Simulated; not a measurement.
# ReO2, PBE0: a self-consistent calculation at fixed positions

Program: an electronic-structure code (development build), plane waves with its own PAW datasets. The cell is a known structure type with other elements put in, at an estimated volume. It was generated, and needn't be a real material.

## Input

Lengths are in Å, energies in eV and positions fractional. Keys for the starting density, mixing and convergence are left out.

```yaml
crystal:
  lattice:
    - [0.0, 2.349489, 2.349489]
    - [2.349489, 0.0, 2.349489]
    - [2.349489, 2.349489, 0.0]
  atoms:
    - { symbol: Re, position: [0.0, 0.0, 0.0] }
    - { symbol: O, position: [0.25, 0.25, 0.25] }
    - { symbol: O, position: [0.75, 0.75, 0.75] }
kpoints:
  mp_grid: { grid: [4, 4, 4], shift: [0, 0, 0] }
magnetization:
  spin_polarized: false
scf:
  occupations: { method: fermi_dirac }
hamiltonian:
  pseudopotentials: { kind: paw }
  xc: pbe0
basis:
  ecutwfc: 420
```

## Result

The hybrid ran on the mesh above. Its free energy and density were then corrected to a 7×7×7 mesh, by adding the change that a PBE run showed between the two meshes.

- Free energy: -11998.4802 eV per cell, -3999.4934 eV per atom (its zero depends on the PAW datasets)
- Valence electrons: 27
- k-points at the start of the run: 8
- Spin: not polarised

Electrons near each atom are the smooth valence density's integral over a sphere (radii in Å: Re 1.40, O 0.95). The spheres may overlap, only waves up to 11 Å⁻¹ are summed, and the values aren't ionic charges.

| Atom | Electrons |
|---|---|
| Re 1 | 14.46 |
| O 2 | 5.95 |
| O 3 | 5.95 |

Long-wave Fourier components of the smooth valence density, as the integral over the cell of the density times exp(-iG·r), in electrons:

| h k l | d, Å | Re | Im |
|---|---|---|---|
| 0 0 1 | 2.713 | 7.29 | 0.00 |
| 0 1 0 | 2.713 | 7.29 | 0.00 |
| 1 0 0 | 2.713 | 7.29 | 0.00 |
| 1 1 1 | 2.713 | 7.29 | 0.00 |
| 0 1 1 | 2.349 | -1.31 | 0.00 |
| 1 0 1 | 2.349 | -1.31 | 0.00 |
| 1 1 0 | 2.349 | -1.31 | 0.00 |
| 0 1 -1 | 1.661 | 7.54 | 0.00 |
| 1 0 -1 | 1.661 | 7.54 | 0.00 |
| 1 1 2 | 1.661 | 7.54 | 0.00 |
| 1 2 1 | 1.661 | 7.54 | 0.00 |
| 1 -1 0 | 1.661 | 7.54 | 0.00 |
| 2 1 1 | 1.661 | 7.54 | 0.00 |
| 1 1 -1 | 1.417 | 1.90 | 0.00 |

This state isn't known to be the ground state.
